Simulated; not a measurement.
# Gd3Ag3Ge3, PBE: a self-consistent calculation at fixed positions

Program: an electronic-structure code (development build), plane waves with its own PAW datasets. The cell is strained, with displaced atoms. It was generated, and needn't be a real material.

## Input

Lengths are in Å, energies in eV and positions fractional. Keys for the starting density, mixing and convergence are left out.

```yaml
crystal:
  lattice:
    - [7.241725, 0.085864, -0.031546]
    - [-3.546503, 6.094829, -0.051761]
    - [-0.018641, -0.04608, 4.282011]
  atoms:
    - { symbol: Gd, position: [0.424562, 0.999769, 0.983561] }
    - { symbol: Gd, position: [0.556876, 0.543929, 0.051974] }
    - { symbol: Gd, position: [0.00324, 0.418642, 0.020584] }
    - { symbol: Ag, position: [0.744164, 0.959889, 0.526441] }
    - { symbol: Ag, position: [0.250208, 0.265217, 0.548285] }
    - { symbol: Ag, position: [0.980429, 0.752737, 0.536134] }
    - { symbol: Ge, position: [0.702465, 0.314177, 0.555532] }
    - { symbol: Ge, position: [0.357587, 0.687785, 0.511594] }
    - { symbol: Ge, position: [0.953956, 0.988517, 0.008162] }
kpoints:
  mp_grid: { grid: [3, 3, 4], shift: [0.0, 0.5, 0.0] }
magnetization:
  spin_polarized: false
scf:
  occupations: { method: fermi_dirac }
  lower_state_search: "off"
hamiltonian:
  pseudopotentials: { kind: paw }
  xc: pbe
basis:
  ecutwfc: 420
```

## Result

- Free energy: -63636.5926 eV per cell, -7070.7325 eV per atom (its zero depends on the PAW datasets)
- Energy extrapolated to zero smearing: -63635.3325 eV per cell
- Valence electrons: 153
- k-points at the start of the run: 19
- Spin: not polarised

Electrons near each atom are the smooth valence density's integral over a sphere (radii in Å: Gd 1.40, Ag 1.40, Ge 1.40). The spheres may overlap, only waves up to 11 Å⁻¹ are summed, and the values aren't ionic charges.

| Atom | Electrons |
|---|---|
| Gd 1 | 15.88 |
| Gd 2 | 15.91 |
| Gd 3 | 15.90 |
| Ag 4 | 18.34 |
| Ag 5 | 18.11 |
| Ag 6 | 18.12 |
| Ge 7 | 13.09 |
| Ge 8 | 13.15 |
| Ge 9 | 13.04 |

Long-wave Fourier components of the smooth valence density, as its integral over the cell times exp(-iG·r), in electrons:

| h k l | d, Å | Re | Im |
|---|---|---|---|
| 1 0 0 | 6.302 | 3.99 | 5.98 |
| 1 -1 0 | 6.171 | 7.90 | 6.57 |
| 0 1 0 | 6.135 | 5.09 | 1.97 |
| 0 0 1 | 4.281 | -16.3 | 10.2 |
| 2 -1 0 | 3.620 | 5.86 | -6.48 |
| 1 1 0 | 3.598 | -0.35 | 10.3 |
| 1 0 -1 | 3.572 | -3.37 | -3.96 |
| 0 1 -1 | 3.547 | -6.62 | -12.3 |
| 1 -2 0 | 3.525 | 3.98 | 3.99 |
| 1 -1 1 | 3.524 | -1.37 | -4.23 |
| 1 -1 -1 | 3.511 | -7.95 | 0.14 |
| 1 0 1 | 3.511 | -2.01 | -0.11 |
| 0 1 1 | 3.476 | 0.26 | -0.44 |
| 2 0 0 | 3.151 | 10.1 | 13.2 |

This state isn't known to be the ground state.
